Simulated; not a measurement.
# YbBi2Mg2, r2SCAN: a self-consistent calculation at fixed positions

Program: an electronic-structure code (development build), plane waves with its own PAW datasets. The cell matches entry 4326720 of the Crystallography Open Database, at 0.987 times its volume per atom.

## Input

Lengths are in Å, energies in eV and positions fractional. Keys for the starting density, mixing and convergence are left out.

```yaml
crystal:
  lattice:
    - [2.352614, 4.074844, 0.0]
    - [-2.352614, 4.074844, 0.0]
    - [0.0, 0.0, 7.612018]
  atoms:
    - { symbol: Yb, position: [0.0, 0.0, 0.0] }
    - { symbol: Bi, position: [0.6667, 0.6666, 0.24119] }
    - { symbol: Bi, position: [0.3333, 0.3334, 0.75881] }
    - { symbol: Mg, position: [0.6667, 0.6666, 0.6308] }
    - { symbol: Mg, position: [0.3333, 0.3334, 0.3692] }
kpoints:
  mp_grid: { grid: [5, 5, 3], shift: [0.0, 0.0, 0.0] }
magnetization:
  spin_polarized: false
scf:
  occupations: { method: fermi_dirac }
  lower_state_search: standard
hamiltonian:
  pseudopotentials: { kind: paw }
  xc: r2scan
basis:
  ecutwfc: 500
```

## Result

- Free energy: -42484.0112 eV per cell, -8496.8022 eV per atom (its zero depends on the PAW datasets)
- Energy extrapolated to zero smearing: -42483.9786 eV per cell
- Valence electrons: 74
- k-points at the start of the run: 24
- Spin: not polarised

Electrons near each atom are the smooth valence density's integral over a sphere (radii in Å: Yb 1.40, Bi 1.40, Mg 1.40). The spheres may overlap, only waves up to 11 Å⁻¹ are summed, and the values aren't ionic charges.

| Atom | Electrons |
|---|---|
| Yb 1 | 21.99 |
| Bi 2 | 13.11 |
| Bi 3 | 13.11 |
| Mg 4 | 8.87 |
| Mg 5 | 8.87 |

Long-wave Fourier components of the smooth valence density, as its integral over the cell times exp(-iG·r), in electrons:

| h k l | d, Å | Re | Im |
|---|---|---|---|
| 0 0 1 | 7.612 | 11.1 | 0.00 |
| 0 1 0 | 4.075 | 0.62 | 0.00 |
| 1 0 0 | 4.075 | 0.64 | 0.00 |
| 1 1 0 | 4.075 | 0.64 | 0.00 |
| 0 0 2 | 3.806 | -2.38 | 0.00 |
| 0 1 1 | 3.592 | 29.5 | 0.00 |
| 0 1 -1 | 3.592 | 15.9 | 0.00 |
| 1 0 1 | 3.592 | 29.5 | 0.00 |
| 1 0 -1 | 3.592 | 15.9 | 0.00 |
| 1 1 1 | 3.592 | 15.9 | 0.00 |
| 1 1 -1 | 3.592 | 29.5 | 0.00 |
| 0 1 2 | 2.781 | 36.6 | 0.00 |
| 0 1 -2 | 2.781 | 10.3 | 0.00 |
| 1 0 2 | 2.781 | 36.6 | 0.00 |

This state isn't known to be the ground state.
